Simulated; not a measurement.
# Zn2Si2Eu2, r2SCAN: a self-consistent calculation at fixed positions

Program: an electronic-structure code (development build), plane waves with its own PAW datasets. The cell is strained, with displaced atoms. It was generated, and needn't be a real material.

## Input

Lengths are in Å, energies in eV and positions fractional. Keys for the starting density, mixing and convergence are left out.

```yaml
crystal:
  lattice:
    - [2.24879, 3.75332, 0.009728]
    - [-2.202751, 3.72674, 0.003336]
    - [0.012802, 0.015105, 8.685344]
  atoms:
    - { symbol: Zn, position: [0.31848, 0.297125, 0.244421] }
    - { symbol: Zn, position: [0.659222, 0.687086, 0.730871] }
    - { symbol: Si, position: [0.338513, 0.353282, 0.779245] }
    - { symbol: Si, position: [0.645746, 0.688794, 0.247639] }
    - { symbol: Eu, position: [0.04144, 0.025712, 0.997645] }
    - { symbol: Eu, position: [0.01739, 0.942474, 0.498298] }
kpoints:
  mp_grid: { grid: [5, 5, 2], shift: [0.5, 0.0, 0.5] }
magnetization:
  spin_polarized: false
scf:
  occupations: { method: cold, width: 0.0879 }
hamiltonian:
  pseudopotentials: { kind: paw }
  xc: r2scan
basis:
  ecutwfc: 500
```

## Result

- Free energy: -25477.6004 eV per cell, -4246.2667 eV per atom (its zero depends on the PAW datasets)
- Energy extrapolated to zero smearing: -25477.5920 eV per cell
- Valence electrons: 66
- k-points at the start of the run: 25
- Spin: not polarised

Electrons near each atom are the smooth valence density's integral over a sphere (radii in Å: Zn 1.40, Si 1.40, Eu 1.40). The spheres may overlap, only waves up to 11 Å⁻¹ are summed, and the values aren't ionic charges.

| Atom | Electrons |
|---|---|
| Zn 1 | 11.38 |
| Zn 2 | 11.32 |
| Si 3 | 3.23 |
| Si 4 | 3.26 |
| Eu 5 | 14.64 |
| Eu 6 | 14.62 |

Long-wave Fourier components of the smooth valence density, as its integral over the cell times exp(-iG·r), in electrons:

| h k l | d, Å | Re | Im |
|---|---|---|---|
| 0 0 1 | 8.685 | -0.27 | -0.06 |
| 0 0 2 | 4.343 | 0.96 | -1.71 |
| 1 0 0 | 3.846 | 11.3 | -4.99 |
| 0 1 0 | 3.805 | 13.8 | 2.19 |
| 1 1 0 | 3.740 | 7.31 | -3.21 |
| 1 0 1 | 3.522 | -13.3 | -4.04 |
| 1 0 -1 | 3.511 | 13.3 | -2.24 |
| 0 1 -1 | 3.486 | 15.0 | -6.01 |
| 0 1 1 | 3.484 | -13.6 | -8.30 |
| 1 1 1 | 3.439 | 10.4 | -3.76 |
| 1 1 -1 | 3.431 | -11.1 | -7.59 |
| 0 0 3 | 2.895 | 1.53 | 0.77 |
| 1 0 2 | 2.885 | 28.5 | -1.01 |
| 1 0 -2 | 2.873 | 25.3 | -4.22 |

This state isn't known to be the ground state.
